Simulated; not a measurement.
# TiF6Ta2Na, a composed functional: a self-consistent calculation at fixed positions

Program: an electronic-structure code (development build), plane waves with its own PAW datasets. The cell is a known structure type with other elements put in, at an estimated volume. It was generated, and needn't be a real material.

## Input

Lengths are in Å, energies in eV and positions fractional. Keys for the starting density, mixing and convergence are left out.

```yaml
crystal:
  lattice:
    - [0.0, 3.79570382, 3.79570382]
    - [3.79570382, 0.0, 3.79570382]
    - [3.79570382, 3.79570382, 0.0]
  atoms:
    - { symbol: Ti, position: [0.0, 0.0, 0.0] }
    - { symbol: F, position: [0.7707, 0.2293, 0.2293] }
    - { symbol: F, position: [0.2293, 0.7707, 0.2293] }
    - { symbol: F, position: [0.2293, 0.7707, 0.7707] }
    - { symbol: F, position: [0.7707, 0.2293, 0.7707] }
    - { symbol: F, position: [0.2293, 0.2293, 0.7707] }
    - { symbol: F, position: [0.7707, 0.7707, 0.2293] }
    - { symbol: Ta, position: [0.25, 0.25, 0.25] }
    - { symbol: Ta, position: [0.75, 0.75, 0.75] }
    - { symbol: Na, position: [0.5, 0.5, 0.5] }
kpoints:
  mp_grid: { grid: [4, 4, 4], shift: [0.0, 0.0, 0.0] }
magnetization:
  spin_polarized: false
scf:
  occupations: { method: fermi_dirac }
  lower_state_search: "off"
hamiltonian:
  pseudopotentials: { kind: paw }
  xc: { exchange: slater, correlation: none }
basis:
  ecutwfc: 420
```

## Result

- Free energy: -27447.0502 eV per cell, -2744.7050 eV per atom (its zero depends on the PAW datasets)
- Energy extrapolated to zero smearing: -27446.8930 eV per cell
- Valence electrons: 89
- k-points at the start of the run: 8
- Spin: not polarised

Electrons near each atom are the smooth valence density's integral over a sphere (radii in Å: Ti 1.40, F 0.96, Ta 1.40, Na 1.40). The spheres may overlap, only waves up to 11 Å⁻¹ are summed, and the values aren't ionic charges.

| Atom | Electrons |
|---|---|
| Ti 1 | 15.04 |
| F 2 | 6.79 |
| F 3 | 6.79 |
| F 4 | 6.79 |
| F 5 | 6.79 |
| F 6 | 6.79 |
| F 7 | 6.79 |
| Ta 8 | 10.89 |
| Ta 9 | 10.89 |
| Na 10 | 9.27 |

Long-wave Fourier components of the smooth valence density, as its integral over the cell times exp(-iG·r), in electrons:

| h k l | d, Å | Re | Im |
|---|---|---|---|
| 0 0 1 | 4.383 | 6.34 | 0.00 |
| 0 1 0 | 4.383 | 6.34 | 0.00 |
| 1 0 0 | 4.383 | 6.34 | 0.00 |
| 1 1 1 | 4.383 | 6.34 | 0.00 |
| 0 1 1 | 3.796 | 11.6 | 0.00 |
| 1 0 1 | 3.796 | 11.6 | 0.00 |
| 1 1 0 | 3.796 | 11.6 | 0.00 |
| 0 1 -1 | 2.684 | 14.9 | 0.00 |
| 1 0 -1 | 2.684 | 14.9 | 0.00 |
| 1 1 2 | 2.684 | 14.9 | 0.00 |
| 1 2 1 | 2.684 | 14.9 | 0.00 |
| 1 -1 0 | 2.684 | 14.9 | 0.00 |
| 2 1 1 | 2.684 | 14.9 | 0.00 |
| 0 1 2 | 2.289 | -1.18 | 0.00 |

This state isn't known to be the ground state.
